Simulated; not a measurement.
# TiI6, r2SCAN: a self-consistent calculation at fixed positions

Program: an electronic-structure code (development build), plane waves with its own PAW datasets. The cell is a known structure type with other elements put in, then strained and with its atoms displaced. It was generated, and needn't be a real material.

## Input

Lengths are in Å, energies in eV and positions fractional. Keys for the starting density, mixing and convergence are left out.

```yaml
crystal:
  lattice:
    - [3.39503, 6.017856, 0.012058]
    - [-3.327633, 5.978945, 0.037458]
    - [-3.373296, 2.006116, 6.286442]
  atoms:
    - { symbol: Ti, position: [0.98144, 0.993861, 0.015066] }
    - { symbol: I, position: [0.376334, 0.79515, 0.248737] }
    - { symbol: I, position: [0.760273, 0.135824, 0.247893] }
    - { symbol: I, position: [0.085844, 0.524245, 0.253228] }
    - { symbol: I, position: [0.640429, 0.139046, 0.785587] }
    - { symbol: I, position: [0.234291, 0.853871, 0.767657] }
    - { symbol: I, position: [0.944647, 0.435867, 0.721381] }
kpoints:
  mp_grid: { grid: [3, 4, 3], shift: [0.0, 0.5, 0.0] }
magnetization:
  spin_polarized: false
scf:
  occupations: { method: gaussian, width: 0.0797 }
  lower_state_search: "off"
hamiltonian:
  pseudopotentials: { kind: paw }
  xc: r2scan
basis:
  ecutwfc: 500
```

## Result

- Free energy: -47673.8395 eV per cell, -6810.5485 eV per atom (its zero depends on the PAW datasets)
- Energy extrapolated to zero smearing: -47673.8206 eV per cell
- Valence electrons: 114
- k-points at the start of the run: 18
- Spin: not polarised

Electrons near each atom are the smooth valence density's integral over a sphere (radii in Å: Ti 1.40, I 1.40). The spheres may overlap, only waves up to 11 Å⁻¹ are summed, and the values aren't ionic charges.

| Atom | Electrons |
|---|---|
| Ti 1 | 11.46 |
| I 2 | 15.14 |
| I 3 | 15.13 |
| I 4 | 15.13 |
| I 5 | 15.22 |
| I 6 | 15.07 |
| I 7 | 15.07 |

Long-wave Fourier components of the smooth valence density, as its integral over the cell times exp(-iG·r), in electrons:

| h k l | d, Å | Re | Im |
|---|---|---|---|
| 0 0 1 | 6.265 | 12.7 | -1.72 |
| 1 1 0 | 5.700 | 21.5 | 3.56 |
| 1 0 0 | 5.619 | 18.7 | -0.26 |
| 0 1 1 | 5.590 | 25.9 | 4.55 |
| 1 1 1 | 5.075 | 22.0 | 1.67 |
| 1 0 -1 | 4.998 | 9.39 | -0.38 |
| 0 1 0 | 4.934 | 13.4 | 0.32 |
| 1 1 -1 | 3.684 | 4.50 | 7.53 |
| 0 1 2 | 3.679 | 5.27 | 5.78 |
| 1 0 1 | 3.670 | 0.78 | 2.67 |
| 2 1 0 | 3.454 | -32.9 | 0.01 |
| 1 2 1 | 3.419 | -17.1 | -4.15 |
| 1 -1 -1 | 3.361 | -17.7 | 2.46 |
| 1 1 2 | 3.197 | -7.14 | 3.61 |

This state isn't known to be the ground state.
